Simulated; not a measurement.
# Te2Ag3Se, PBE with spin-orbit coupling: a self-consistent calculation at fixed positions

Program: an electronic-structure code (development build), plane waves with its own PAW datasets. The cell is a known structure type with other elements put in, at an estimated volume. It was generated, and needn't be a real material.

## Input

Lengths are in Å, energies in eV and positions fractional. Keys for the starting density, mixing and convergence are left out.

```yaml
crystal:
  lattice:
    - [4.630607, 0.0, 0.0]
    - [2.315303, -7.776399, 0.0]
    - [0.0, 0.0, -4.791671]
  atoms:
    - { symbol: Te, position: [0.127, 0.746, 0.5] }
    - { symbol: Te, position: [0.873, 0.254, 0.5] }
    - { symbol: Ag, position: [0.5, 0.0, 0.5] }
    - { symbol: Se, position: [0.0, 0.0, 0.0] }
    - { symbol: Ag, position: [0.315, 0.37, 0.0] }
    - { symbol: Ag, position: [0.685, 0.63, 0.0] }
kpoints:
  mp_grid: { grid: [4, 3, 4], shift: [0.0, 0.0, 0.0] }
magnetization:
  noncollinear: true
  spin_orbit: true
scf:
  occupations: { method: fermi_dirac, width: 0.0437 }
hamiltonian:
  pseudopotentials: { kind: paw_fr }
  xc: pbe
basis:
  ecutwfc: 420
```

## Result

- Free energy: -42211.3097 eV per cell, -7035.2183 eV per atom (its zero depends on the PAW datasets)
- Energy extrapolated to zero smearing: -42211.2985 eV per cell
- Valence electrons: 105
- k-points at the start of the run: 21
- Spin: spinor wavefunctions, with every site's spin moment under 0.01 μB

Electrons near each atom are the smooth valence density's integral over a sphere (radii in Å: Te 1.40, Ag 1.40, Se 1.40). The spheres may overlap, only waves up to 11 Å⁻¹ are summed, and the values aren't ionic charges.

| Atom | Electrons |
|---|---|
| Te 1 | 13.91 |
| Te 2 | 13.91 |
| Ag 3 | 17.85 |
| Se 4 | 14.69 |
| Ag 5 | 17.78 |
| Ag 6 | 17.78 |

Long-wave Fourier components of the smooth valence density, as its integral over the cell times exp(-iG·r), in electrons:

| h k l | d, Å | Re | Im |
|---|---|---|---|
| 0 1 0 | 7.776 | 7.66 | 0.00 |
| 0 0 1 | 4.792 | 4.23 | 0.00 |
| 1 0 0 | 4.438 | 2.23 | 0.00 |
| 1 1 0 | 4.438 | 2.23 | 0.00 |
| 0 1 1 | 4.079 | -22.2 | 0.00 |
| 0 1 -1 | 4.079 | -22.2 | 0.00 |
| 0 2 0 | 3.888 | 2.85 | 0.00 |
| 1 2 0 | 3.454 | 8.58 | 0.00 |
| 1 -1 0 | 3.454 | 8.59 | 0.00 |
| 1 0 1 | 3.256 | 0.18 | 0.00 |
| 1 0 -1 | 3.256 | 0.18 | 0.00 |
| 1 1 1 | 3.256 | 0.18 | 0.00 |
| 1 1 -1 | 3.256 | 0.18 | 0.00 |
| 0 2 1 | 3.019 | 15.5 | 0.00 |

This state isn't known to be the ground state.
